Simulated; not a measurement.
# La, PBE: a self-consistent calculation at fixed positions

Program: an electronic-structure code (development build), plane waves with its own PAW datasets. The cell is a known structure type with other elements put in, then strained and with its atoms displaced. It was generated, and needn't be a real material.

## Input

Lengths are in Å, energies in eV and positions fractional. Keys for the starting density, mixing and convergence are left out.

```yaml
crystal:
  lattice:
    - [0.016488, 2.512134, 2.518247]
    - [2.527766, 0.006442, 2.528293]
    - [2.528819, 2.523234, 0.005388]
  atoms:
    - { symbol: La, position: [0.952521, 0.026939, 0.034559] }
kpoints:
  mp_grid: { grid: [6, 6, 6], shift: [0.0, 0.0, 0.5] }
magnetization:
  spin_polarized: false
scf:
  occupations: { method: fermi_dirac }
  lower_state_search: "off"
hamiltonian:
  pseudopotentials: { kind: paw }
  xc: pbe
basis:
  ecutwfc: 420
```

## Result

- Free energy: -6250.0566 eV per cell, -6250.0566 eV per atom (its zero depends on the PAW datasets)
- Energy extrapolated to zero smearing: -6250.0284 eV per cell
- Valence electrons: 11
- k-points at the start of the run: 108
- Spin: not polarised

Electrons near each atom are the smooth valence density's integral over a sphere (radii in Å: La 1.40). The spheres may overlap, only waves up to 11 Å⁻¹ are summed, and the values aren't ionic charges.

| Atom | Electrons |
|---|---|
| La 1 | 8.38 |

Long-wave Fourier components of the smooth valence density, as its integral over the cell times exp(-iG·r), in electrons:

| h k l | d, Å | Re | Im |
|---|---|---|---|
| 1 1 1 | 2.919 | 3.74 | -0.33 |
| 0 0 1 | 2.910 | 3.67 | -0.81 |
| 0 1 0 | 2.909 | 3.68 | -0.63 |
| 1 0 0 | 2.893 | 3.53 | 1.09 |
| 1 1 0 | 2.521 | 2.78 | 0.36 |
| 0 1 1 | 2.520 | 2.59 | -1.05 |
| 1 0 1 | 2.514 | 2.78 | 0.23 |
| 1 2 1 | 1.788 | 0.81 | -0.21 |
| 1 1 2 | 1.786 | 0.79 | -0.25 |
| 0 1 -1 | 1.782 | 0.81 | 0.04 |
| 2 1 1 | 1.778 | 0.80 | 0.17 |
| 1 0 -1 | 1.777 | 0.70 | 0.39 |
| 1 -1 0 | 1.774 | 0.71 | 0.36 |
| 1 2 2 | 1.524 | 0.12 | -0.06 |

This state isn't known to be the ground state.
